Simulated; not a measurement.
# Sr6Ga2C6, r2SCAN: a self-consistent calculation at fixed positions

Program: an electronic-structure code (development build), plane waves with its own PAW datasets. The cell is a known structure type with other elements put in, at an estimated volume. It was generated, and needn't be a real material.

## Input

Lengths are in Å, energies in eV and positions fractional. Keys for the starting density, mixing and convergence are left out.

```yaml
crystal:
  lattice:
    - [7.557601, 0.0, 0.0]
    - [-3.778801, 6.545078, 0.0]
    - [0.0, 0.0, 5.391169]
  atoms:
    - { symbol: Sr, position: [0.35678, 0.28378, 0.25] }
    - { symbol: Sr, position: [0.073, 0.35678, 0.75] }
    - { symbol: Sr, position: [0.71622, 0.073, 0.25] }
    - { symbol: Sr, position: [0.64322, 0.71622, 0.75] }
    - { symbol: Sr, position: [0.927, 0.64322, 0.25] }
    - { symbol: Sr, position: [0.28378, 0.927, 0.75] }
    - { symbol: Ga, position: [0.3333, 0.6667, 0.25] }
    - { symbol: Ga, position: [0.6666, 0.3333, 0.75] }
    - { symbol: C, position: [0.0922, 0.3988, 0.25] }
    - { symbol: C, position: [0.6934, 0.0922, 0.75] }
    - { symbol: C, position: [0.6012, 0.6934, 0.25] }
    - { symbol: C, position: [0.9078, 0.6012, 0.75] }
    - { symbol: C, position: [0.3066, 0.9078, 0.25] }
    - { symbol: C, position: [0.3988, 0.3066, 0.75] }
kpoints:
  mp_grid: { grid: [3, 3, 4], shift: [0.0, 0.0, 0.0] }
magnetization:
  spin_polarized: false
scf:
  occupations: { method: fermi_dirac, width: 0.1323 }
  lower_state_search: "off"
hamiltonian:
  pseudopotentials: { kind: paw }
  xc: r2scan
basis:
  ecutwfc: 500
```

## Result

- Free energy: -30412.1786 eV per cell, -2172.2985 eV per atom (its zero depends on the PAW datasets)
- Energy extrapolated to zero smearing: -30411.7797 eV per cell
- Valence electrons: 110
- k-points at the start of the run: 15
- Spin: not polarised

Electrons near each atom are the smooth valence density's integral over a sphere (radii in Å: Sr 1.40, Ga 1.40, C 1.06). The spheres may overlap, only waves up to 11 Å⁻¹ are summed, and the values aren't ionic charges.

| Atom | Electrons |
|---|---|
| Sr 1 | 8.20 |
| Sr 2 | 8.20 |
| Sr 3 | 8.20 |
| Sr 4 | 8.20 |
| Sr 5 | 8.20 |
| Sr 6 | 8.20 |
| Ga 7 | 12.94 |
| Ga 8 | 12.94 |
| C 9 | 3.62 |
| C 10 | 3.62 |
| C 11 | 3.62 |
| C 12 | 3.62 |
| C 13 | 3.62 |
| C 14 | 3.62 |

Long-wave Fourier components of the smooth valence density, as its integral over the cell times exp(-iG·r), in electrons:

| h k l | d, Å | Re | Im |
|---|---|---|---|
| 0 1 0 | 6.545 | -13.2 | 0.00 |
| 1 -1 0 | 6.545 | -13.2 | 0.00 |
| 1 0 0 | 6.545 | -13.2 | 0.00 |
| 0 1 1 | 4.161 | 15.9 | 0.00 |
| 0 1 -1 | 4.161 | -15.9 | 0.00 |
| 1 -1 1 | 4.161 | 15.9 | 0.01 |
| 1 -1 -1 | 4.161 | -15.9 | -0.01 |
| 1 0 1 | 4.161 | -15.9 | -0.01 |
| 1 0 -1 | 4.161 | 15.9 | 0.01 |
| 1 -2 0 | 3.779 | -1.88 | 0.01 |
| 1 1 0 | 3.779 | -1.88 | 0.01 |
| 2 -1 0 | 3.779 | -1.88 | 0.01 |
| 0 2 0 | 3.272 | -15.3 | 0.00 |
| 2 -2 0 | 3.272 | -15.3 | -0.01 |

This state isn't known to be the ground state.
